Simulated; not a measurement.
# Pt3Tb, PBE: a self-consistent calculation at fixed positions

Program: an electronic-structure code (development build), plane waves with its own PAW datasets. The cell matches entry 1523784 of the Crystallography Open Database, at 1.044 times its volume per atom.

## Input

Lengths are in Å, energies in eV and positions fractional. Keys for the starting density, mixing and convergence are left out.

```yaml
crystal:
  lattice:
    - [4.141779, 0.0, 0.0]
    - [0.0, 4.141779, 0.0]
    - [0.0, 0.0, 4.141779]
  atoms:
    - { symbol: Pt, position: [0.0, 0.5, 0.5] }
    - { symbol: Pt, position: [0.5, 0.0, 0.5] }
    - { symbol: Pt, position: [0.5, 0.5, 0.0] }
    - { symbol: Tb, position: [0.0, 0.0, 0.0] }
kpoints:
  mp_grid: { grid: [4, 4, 4], shift: [0.0, 0.0, 0.0] }
magnetization:
  spin_polarized: false
scf:
  occupations: { method: cold, width: 0.2809 }
  lower_state_search: "off"
hamiltonian:
  pseudopotentials: { kind: paw }
  xc: pbe
basis:
  ecutwfc: 420
```

## Result

- Free energy: -47510.6489 eV per cell, -11877.6622 eV per atom (its zero depends on the PAW datasets)
- Energy extrapolated to zero smearing: -47510.5028 eV per cell
- Valence electrons: 73
- k-points at the start of the run: 10
- Spin: not polarised

Electrons near each atom are the smooth valence density's integral over a sphere (radii in Å: Pt 1.40, Tb 1.40). The spheres may overlap, only waves up to 11 Å⁻¹ are summed, and the values aren't ionic charges.

| Atom | Electrons |
|---|---|
| Pt 1 | 16.95 |
| Pt 2 | 16.95 |
| Pt 3 | 16.95 |
| Tb 4 | 17.06 |

Long-wave Fourier components of the smooth valence density, as its integral over the cell times exp(-iG·r), in electrons:

| h k l | d, Å | Re | Im |
|---|---|---|---|
| 0 0 1 | 4.142 | 0.59 | 0.00 |
| 0 1 0 | 4.142 | 0.59 | 0.00 |
| 1 0 0 | 4.142 | 0.59 | 0.00 |
| 0 1 1 | 2.929 | 0.78 | 0.00 |
| 0 1 -1 | 2.929 | 0.78 | 0.00 |
| 1 0 1 | 2.929 | 0.78 | 0.00 |
| 1 0 -1 | 2.929 | 0.78 | 0.00 |
| 1 1 0 | 2.929 | 0.78 | 0.00 |
| 1 -1 0 | 2.929 | 0.78 | 0.00 |
| 1 1 1 | 2.391 | 34.6 | 0.00 |
| 1 1 -1 | 2.391 | 34.6 | 0.00 |
| 1 -1 1 | 2.391 | 34.6 | 0.00 |
| 1 -1 -1 | 2.391 | 34.6 | 0.00 |
| 0 0 2 | 2.071 | 28.3 | 0.00 |

This state isn't known to be the ground state.
